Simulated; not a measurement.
# O10Co4Na2, r2SCAN: a self-consistent calculation at fixed positions

Program: an electronic-structure code (development build), plane waves with its own PAW datasets. The cell is a known structure type with other elements put in, at an estimated volume. It was generated, and needn't be a real material.

## Input

Lengths are in Å, energies in eV and positions fractional. Keys for the starting density, mixing and convergence are left out.

```yaml
crystal:
  lattice:
    - [-11.645085, 0.0, 0.0]
    - [0.0, 0.0, 3.730844]
    - [0.0, 5.130144, 1.865422]
  atoms:
    - { symbol: O, position: [0.8731, 0.9536, 0.0928] }
    - { symbol: O, position: [0.1269, 0.0464, 0.9072] }
    - { symbol: O, position: [0.3731, 0.0464, 0.9072] }
    - { symbol: O, position: [0.6269, 0.9536, 0.0928] }
    - { symbol: Co, position: [0.599, 0.794, 0.412] }
    - { symbol: Co, position: [0.401, 0.206, 0.588] }
    - { symbol: Co, position: [0.099, 0.206, 0.588] }
    - { symbol: Co, position: [0.901, 0.794, 0.412] }
    - { symbol: O, position: [0.9271, 0.2374, 0.5252] }
    - { symbol: O, position: [0.0729, 0.7626, 0.4748] }
    - { symbol: O, position: [0.4271, 0.7626, 0.4748] }
    - { symbol: O, position: [0.5729, 0.2374, 0.5252] }
    - { symbol: Na, position: [0.25, 0.891, 0.218] }
    - { symbol: Na, position: [0.75, 0.109, 0.782] }
    - { symbol: O, position: [0.75, 0.7145, 0.571] }
    - { symbol: O, position: [0.25, 0.2855, 0.429] }
kpoints:
  mp_grid: { grid: [2, 5, 4], shift: [0.0, 0.5, 0.0] }
magnetization:
  spin_polarized: false
scf:
  occupations: { method: fermi_dirac, width: 0.105 }
  lower_state_search: "off"
hamiltonian:
  pseudopotentials: { kind: paw }
  xc: r2scan
basis:
  ecutwfc: 500
```

## Result

- Free energy: -29173.8606 eV per cell, -1823.3663 eV per atom (its zero depends on the PAW datasets)
- Energy extrapolated to zero smearing: -29173.6633 eV per cell
- Valence electrons: 146
- k-points at the start of the run: 22
- Spin: not polarised

Electrons near each atom are the smooth valence density's integral over a sphere (radii in Å: O 0.95, Co 1.39, Na 1.40). The spheres may overlap, only waves up to 11 Å⁻¹ are summed, and the values aren't ionic charges.

| Atom | Electrons |
|---|---|
| O 1 | 5.52 |
| O 2 | 5.52 |
| O 3 | 5.52 |
| O 4 | 5.52 |
| Co 5 | 17.51 |
| Co 6 | 17.51 |
| Co 7 | 17.51 |
| Co 8 | 17.51 |
| O 9 | 5.57 |
| O 10 | 5.57 |
| O 11 | 5.57 |
| O 12 | 5.57 |
| Na 13 | 8.72 |
| Na 14 | 8.72 |
| O 15 | 5.60 |
| O 16 | 5.60 |

Long-wave Fourier components of the smooth valence density, as its integral over the cell times exp(-iG·r), in electrons:

| h k l | d, Å | Re | Im |
|---|---|---|---|
| 2 0 0 | 5.822 | 5.20 | 0.00 |
| 0 0 1 | 5.130 | -60.5 | 0.00 |
| 1 0 1 | 4.695 | 5.07 | 0.00 |
| 1 0 -1 | 4.695 | -5.07 | 0.00 |
| 2 0 1 | 3.849 | -21.0 | 0.00 |
| 2 0 -1 | 3.849 | -21.0 | 0.00 |
| 0 1 0 | 3.506 | 43.3 | 0.00 |
| 0 1 1 | 3.506 | 43.3 | 0.00 |
| 1 1 0 | 3.357 | -25.0 | 0.00 |
| 1 1 1 | 3.357 | 25.0 | 0.00 |
| 1 -1 0 | 3.357 | 25.0 | 0.00 |
| 1 -1 -1 | 3.357 | -25.0 | 0.00 |
| 3 0 1 | 3.095 | 46.5 | 0.00 |
| 3 0 -1 | 3.095 | -46.5 | 0.00 |

This state isn't known to be the ground state.
